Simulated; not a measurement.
# Sm2Pd2K2O6, r2SCAN: a self-consistent calculation at fixed positions

Program: an electronic-structure code (development build), plane waves with its own PAW datasets. The cell is strained, with displaced atoms. It was generated, and needn't be a real material.

## Input

Lengths are in Å, energies in eV and positions fractional. Keys for the starting density, mixing and convergence are left out.

```yaml
crystal:
  lattice:
    - [-0.007351, 3.887619, 0.004765]
    - [6.47383, -1.956069, 0.000587]
    - [1.83449, -0.012096, -6.999329]
  atoms:
    - { symbol: Sm, position: [0.599869, 0.275779, 0.909562] }
    - { symbol: Sm, position: [0.354473, 0.693107, 0.07801] }
    - { symbol: Pd, position: [0.043245, 0.000813, 0.244376] }
    - { symbol: Pd, position: [0.018698, 0.001691, 0.760264] }
    - { symbol: K, position: [0.389302, 0.703816, 0.590974] }
    - { symbol: K, position: [0.671913, 0.32585, 0.433573] }
    - { symbol: O, position: [0.800276, 0.664883, 0.866632] }
    - { symbol: O, position: [0.17671, 0.339325, 0.127818] }
    - { symbol: O, position: [0.454786, 0.994671, 0.802121] }
    - { symbol: O, position: [0.483397, 0.019839, 0.182175] }
    - { symbol: O, position: [0.155475, 0.340839, 0.67234] }
    - { symbol: O, position: [0.801441, 0.680697, 0.289557] }
kpoints:
  mp_grid: { grid: [5, 3, 3], shift: [0.0, 0.0, 0.0] }
magnetization:
  spin_polarized: false
scf:
  occupations: { method: gaussian, width: 0.0977 }
  lower_state_search: standard
hamiltonian:
  pseudopotentials: { kind: paw }
  xc: r2scan
basis:
  ecutwfc: 500
```

## Result

- Free energy: -36980.2889 eV per cell, -3081.6907 eV per atom (its zero depends on the PAW datasets)
- Energy extrapolated to zero smearing: -36980.2105 eV per cell
- Valence electrons: 122
- k-points at the start of the run: 23
- Spin: not polarised

Electrons near each atom are the smooth valence density's integral over a sphere (radii in Å: Sm 1.40, Pd 1.40, K 1.40, O 0.95). The spheres may overlap, only waves up to 11 Å⁻¹ are summed, and the values aren't ionic charges.

| Atom | Electrons |
|---|---|
| Sm 1 | 13.81 |
| Sm 2 | 13.73 |
| Pd 3 | 17.93 |
| Pd 4 | 17.94 |
| K 5 | 8.00 |
| K 6 | 7.99 |
| O 7 | 5.65 |
| O 8 | 5.66 |
| O 9 | 5.93 |
| O 10 | 5.88 |
| O 11 | 5.64 |
| O 12 | 5.68 |

Long-wave Fourier components of the smooth valence density, as its integral over the cell times exp(-iG·r), in electrons:

| h k l | d, Å | Re | Im |
|---|---|---|---|
| 0 0 1 | 7.000 | 19.7 | 1.82 |
| 0 1 0 | 6.260 | 19.4 | -0.49 |
| 0 1 1 | 5.393 | 10.1 | 1.71 |
| 0 1 -1 | 4.171 | -3.84 | -0.31 |
| 1 -1 0 | 3.716 | 12.2 | -5.53 |
| 1 0 0 | 3.709 | 2.46 | -6.83 |
| 0 0 2 | 3.500 | -24.4 | -1.92 |
| 0 1 2 | 3.449 | -22.9 | 0.84 |
| 1 -1 -1 | 3.393 | -3.90 | -1.24 |
| 1 0 1 | 3.381 | -9.37 | -5.32 |
| 1 0 -1 | 3.183 | -4.72 | -1.52 |
| 1 -1 1 | 3.182 | -2.94 | -2.72 |
| 0 2 1 | 3.172 | -6.81 | -7.00 |
| 0 2 0 | 3.130 | 0.97 | -2.04 |

This state isn't known to be the ground state.
